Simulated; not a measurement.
# Ni4La2, PBEsol: a self-consistent calculation at fixed positions

Program: an electronic-structure code (development build), plane waves with its own PAW datasets. The cell matches entry 1538888 of the Crystallography Open Database, at 1.003 times its volume per atom.

## Input

Lengths are in Å, energies in eV and positions fractional. Keys for the starting density, mixing and convergence are left out.

```yaml
crystal:
  lattice:
    - [0.0, 3.627542, 3.627542]
    - [3.627542, 0.0, 3.627542]
    - [3.627542, 3.627542, 0.0]
  atoms:
    - { symbol: Ni, position: [0.625, 0.625, 0.625] }
    - { symbol: Ni, position: [0.125, 0.625, 0.625] }
    - { symbol: Ni, position: [0.625, 0.625, 0.125] }
    - { symbol: Ni, position: [0.625, 0.125, 0.625] }
    - { symbol: La, position: [0.0, 0.0, 0.0] }
    - { symbol: La, position: [0.25, 0.25, 0.25] }
kpoints:
  mp_grid: { grid: [4, 4, 4], shift: [0.0, 0.0, 0.0] }
magnetization:
  spin_polarized: false
scf:
  occupations: { method: fermi_dirac, width: 0.0692 }
  lower_state_search: "off"
hamiltonian:
  pseudopotentials: { kind: paw }
  xc: pbesol
basis:
  ecutwfc: 420
```

## Result

- Free energy: -35544.4474 eV per cell, -5924.0746 eV per atom (its zero depends on the PAW datasets)
- Energy extrapolated to zero smearing: -35544.4207 eV per cell
- Valence electrons: 94
- k-points at the start of the run: 8
- Spin: not polarised

Electrons near each atom are the smooth valence density's integral over a sphere (radii in Å: Ni 1.38, La 1.40). The spheres may overlap, only waves up to 11 Å⁻¹ are summed, and the values aren't ionic charges.

| Atom | Electrons |
|---|---|
| Ni 1 | 17.78 |
| Ni 2 | 17.78 |
| Ni 3 | 17.78 |
| Ni 4 | 17.78 |
| La 5 | 8.54 |
| La 6 | 8.54 |

Long-wave Fourier components of the smooth valence density, as its integral over the cell times exp(-iG·r), in electrons:

| h k l | d, Å | Re | Im |
|---|---|---|---|
| 1 1 1 | 4.189 | -15.6 | -15.6 |
| 0 1 0 | 4.189 | -15.6 | 15.6 |
| 1 0 0 | 4.189 | -15.6 | 15.6 |
| 0 0 1 | 4.189 | -15.6 | 15.6 |
| 1 2 1 | 2.565 | 5.80 | 0.00 |
| 2 1 1 | 2.565 | 5.80 | 0.00 |
| 1 1 2 | 2.565 | 5.80 | 0.00 |
| 1 -1 0 | 2.565 | 5.80 | 0.00 |
| 0 1 -1 | 2.565 | 5.80 | 0.00 |
| 1 0 -1 | 2.565 | 5.80 | 0.00 |
| 0 1 2 | 2.188 | 17.8 | 17.8 |
| 0 2 1 | 2.188 | 17.8 | 17.8 |
| 1 0 2 | 2.188 | 17.8 | 17.8 |
| 1 1 -1 | 2.188 | 17.8 | -17.8 |

This state isn't known to be the ground state.
